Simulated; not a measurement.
# Tb2Sb2, a composed functional: a self-consistent calculation at fixed positions

Program: an electronic-structure code (development build), plane waves with its own PAW datasets. The cell is a slab in vacuum. It was generated, and needn't be a real material.

## Input

Lengths are in Å, energies in eV and positions fractional. Keys for the starting density, mixing and convergence are left out.

```yaml
crystal:
  lattice:
    - [4.350537, 0.0, 0.0]
    - [2.13639, -3.735403, 0.0]
    - [0.0, 0.0, 19.981948]
  atoms:
    - { symbol: Tb, position: [0.73904, 0.735218, 0.139451] }
    - { symbol: Tb, position: [0.080154, 0.993569, 0.307323] }
    - { symbol: Sb, position: [0.093506, 0.069228, 0.047621] }
    - { symbol: Sb, position: [0.423058, 0.404416, 0.221688] }
kpoints:
  mp_grid: { grid: [5, 5, 1], shift: [0.5, 0.0, 0.0] }
magnetization:
  spin_polarized: false
scf:
  occupations: { method: fermi_dirac, width: 0.0115 }
  lower_state_search: standard
hamiltonian:
  pseudopotentials: { kind: paw }
  xc: { exchange: r2scan, correlation: pbe }
basis:
  ecutwfc: 500
```

## Result

- Free energy: -32898.6955 eV per cell, -8224.6739 eV per atom (its zero depends on the PAW datasets)
- Energy extrapolated to zero smearing: -32898.6911 eV per cell
- Valence electrons: 68
- k-points at the start of the run: 13
- Spin: not polarised

Electrons near each atom are the smooth valence density's integral over a sphere (radii in Å: Tb 1.40, Sb 1.40). The spheres may overlap, only waves up to 11 Å⁻¹ are summed, and the values aren't ionic charges.

| Atom | Electrons |
|---|---|
| Tb 1 | 16.78 |
| Tb 2 | 16.75 |
| Sb 3 | 13.02 |
| Sb 4 | 13.42 |

Long-wave Fourier components of the smooth valence density, as its integral over the cell times exp(-iG·r), in electrons:

| h k l | d, Å | Re | Im |
|---|---|---|---|
| 0 0 1 | 19.982 | 22.2 | -50.8 |
| 0 0 2 | 9.991 | -18.3 | -18.8 |
| 0 0 3 | 6.661 | 1.60 | 0.91 |
| 0 0 4 | 4.995 | 1.51 | -13.1 |
| 0 0 5 | 3.996 | -8.90 | -1.62 |
| 1 0 0 | 3.776 | 10.1 | -3.81 |
| 1 1 0 | 3.743 | 9.14 | -7.67 |
| 0 1 0 | 3.735 | 12.8 | 3.45 |
| 1 0 1 | 3.711 | -0.36 | 0.84 |
| 1 0 -1 | 3.711 | 4.30 | 7.95 |
| 1 1 1 | 3.679 | -7.15 | -13.6 |
| 1 1 -1 | 3.679 | -5.78 | 1.33 |
| 0 1 1 | 3.672 | 5.57 | -2.63 |
| 0 1 -1 | 3.672 | -1.45 | 8.76 |

This state isn't known to be the ground state.
